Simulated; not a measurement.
# Pr4V4Te4, a composed functional: a self-consistent calculation at fixed positions

Program: an electronic-structure code (development build), plane waves with its own PAW datasets. The cell is a known structure type with other elements put in, then strained and with its atoms displaced. It was generated, and needn't be a real material.

## Input

Lengths are in Å, energies in eV and positions fractional. Keys for the starting density, mixing and convergence are left out.

```yaml
crystal:
  lattice:
    - [7.524109, -0.000683, 0.003239]
    - [-0.000364, 4.022493, -0.002638]
    - [0.004248, -0.00649, 9.887993]
  atoms:
    - { symbol: Pr, position: [0.204786, 0.222415, 0.330009] }
    - { symbol: Pr, position: [0.290005, 0.740188, 0.84308] }
    - { symbol: Pr, position: [0.719183, 0.244458, 0.154578] }
    - { symbol: Pr, position: [0.776562, 0.779556, 0.646252] }
    - { symbol: V, position: [0.092182, 0.227323, 0.03808] }
    - { symbol: V, position: [0.399155, 0.775955, 0.540055] }
    - { symbol: V, position: [0.591736, 0.239386, 0.456738] }
    - { symbol: V, position: [0.894229, 0.763296, 0.963429] }
    - { symbol: Te, position: [0.090084, 0.239612, 0.633621] }
    - { symbol: Te, position: [0.421137, 0.745516, 0.150139] }
    - { symbol: Te, position: [0.575736, 0.229299, 0.843082] }
    - { symbol: Te, position: [0.897741, 0.764133, 0.337085] }
kpoints:
  mp_grid: { grid: [3, 5, 2], shift: [0.0, 0.0, 0.0] }
magnetization:
  spin_polarized: false
scf:
  occupations: { method: fermi_dirac }
  lower_state_search: standard
hamiltonian:
  pseudopotentials: { kind: paw }
  xc: { exchange: r2scan, correlation: pbe }
basis:
  ecutwfc: 500
```

## Result

- Free energy: -67431.2974 eV per cell, -5619.2748 eV per atom (its zero depends on the PAW datasets)
- Energy extrapolated to zero smearing: -67430.6914 eV per cell
- Valence electrons: 168
- k-points at the start of the run: 16
- Spin: not polarised

Electrons near each atom are the smooth valence density's integral over a sphere (radii in Å: Pr 1.40, V 1.40, Te 1.40). The spheres may overlap, only waves up to 11 Å⁻¹ are summed, and the values aren't ionic charges.

| Atom | Electrons |
|---|---|
| Pr 1 | 10.53 |
| Pr 2 | 10.53 |
| Pr 3 | 10.59 |
| Pr 4 | 10.52 |
| V 5 | 12.00 |
| V 6 | 11.97 |
| V 7 | 11.98 |
| V 8 | 11.96 |
| Te 9 | 14.25 |
| Te 10 | 14.28 |
| Te 11 | 14.29 |
| Te 12 | 14.31 |

Long-wave Fourier components of the smooth valence density, as its integral over the cell times exp(-iG·r), in electrons:

| h k l | d, Å | Re | Im |
|---|---|---|---|
| 0 0 1 | 9.888 | -0.24 | -2.52 |
| 1 0 0 | 7.524 | -1.99 | 1.38 |
| 1 0 1 | 5.990 | 6.41 | -2.34 |
| 1 0 -1 | 5.985 | 2.02 | 3.20 |
| 0 0 2 | 4.944 | 7.58 | -2.81 |
| 1 0 2 | 4.133 | -3.00 | -2.50 |
| 1 0 -2 | 4.130 | 6.94 | 1.32 |
| 0 1 0 | 4.022 | 10.2 | -0.04 |
| 2 0 0 | 3.762 | 7.62 | 1.01 |
| 0 1 -1 | 3.728 | -4.66 | 0.61 |
| 0 1 1 | 3.724 | 0.76 | 1.84 |
| 1 -1 0 | 3.548 | 3.17 | 2.70 |
| 1 1 0 | 3.547 | -1.21 | -0.77 |
| 2 0 1 | 3.517 | 13.9 | 3.29 |

This state isn't known to be the ground state.
